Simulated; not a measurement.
# Cu2S2, a composed functional: a self-consistent calculation at fixed positions

Program: an electronic-structure code (development build), plane waves with its own PAW datasets. The cell is a known structure type with other elements put in, at an estimated volume. It was generated, and needn't be a real material.

## Input

Lengths are in Å, energies in eV and positions fractional. Keys for the starting density, mixing and convergence are left out.

```yaml
crystal:
  lattice:
    - [2.7080666, 1.9851624, 0.0]
    - [2.7080666, -1.9851624, 0.0]
    - [0.96900536, 0.0, -5.86059802]
  atoms:
    - { symbol: Cu, position: [0.5, 0.0, 0.0], spin: 1.0 }
    - { symbol: Cu, position: [0.0, 0.5, 0.5], spin: 1.0 }
    - { symbol: S, position: [0.9286, 0.0714, 0.25] }
    - { symbol: S, position: [0.0714, 0.9286, 0.75] }
kpoints:
  mp_grid: { grid: [3, 3, 2], shift: [0, 0, 0] }
magnetization:
  spin_polarized: true
scf:
  occupations: { method: fermi_dirac }
hamiltonian:
  pseudopotentials: { kind: paw }
  xc:
    exchange: pbe
    correlation: pbe
    exx: { coeff: 0.365, omega: 0.202 }
basis:
  ecutwfc: 420
```

## Result

The hybrid ran on the mesh above. Its free energy and density were then corrected to a 6×6×3 mesh, by adding the change that a PBE run showed between the two meshes.

- Free energy: -15053.5201 eV per cell, -3763.3800 eV per atom (its zero depends on the PAW datasets)
- Valence electrons: 50
- k-points at the start of the run: 8
- Spin: collinear
- Total spin moment of the cell: about -0.2 μB

Electrons near each atom are the smooth valence density's integral over a sphere (radii in Å: Cu 1.40, S 1.32). The spheres may overlap, only waves up to 11 Å⁻¹ are summed, and the values aren't ionic charges. The spin moments are the program's own, from other spheres that don't overlap.

| Atom | Electrons | Spin moment, μB |
|---|---|---|
| Cu 1 | 18.91 | -0.04 |
| Cu 2 | 18.91 | -0.04 |
| S 3 | 5.45 | -0.04 |
| S 4 | 5.45 | -0.04 |

Long-wave Fourier components of the smooth valence density, as its integral over the cell times exp(-iG·r), in electrons:

| h k l | d, Å | Re | Im |
|---|---|---|---|
| 0 1 0 | 3.187 | 5.18 | 0.00 |
| 1 0 0 | 3.187 | 5.18 | 0.00 |
| 0 0 2 | 2.930 | 23.8 | 0.00 |
| 0 1 1 | 2.922 | 26.7 | 0.00 |
| 1 0 1 | 2.922 | -26.7 | 0.00 |
| 0 1 -1 | 2.692 | 29.5 | 0.00 |
| 1 0 -1 | 2.692 | -29.5 | 0.00 |
| 1 1 0 | 2.672 | -23.5 | 0.00 |
| 0 1 2 | 2.270 | -2.41 | 0.00 |
| 1 0 2 | 2.270 | -2.41 | 0.00 |
| 1 1 2 | 2.157 | -26.4 | 0.00 |
| 0 1 -2 | 2.059 | -1.51 | 0.00 |
| 1 0 -2 | 2.059 | -1.51 | 0.00 |
| 1 -1 0 | 1.985 | -21.9 | 0.00 |

This state isn't known to be the ground state.
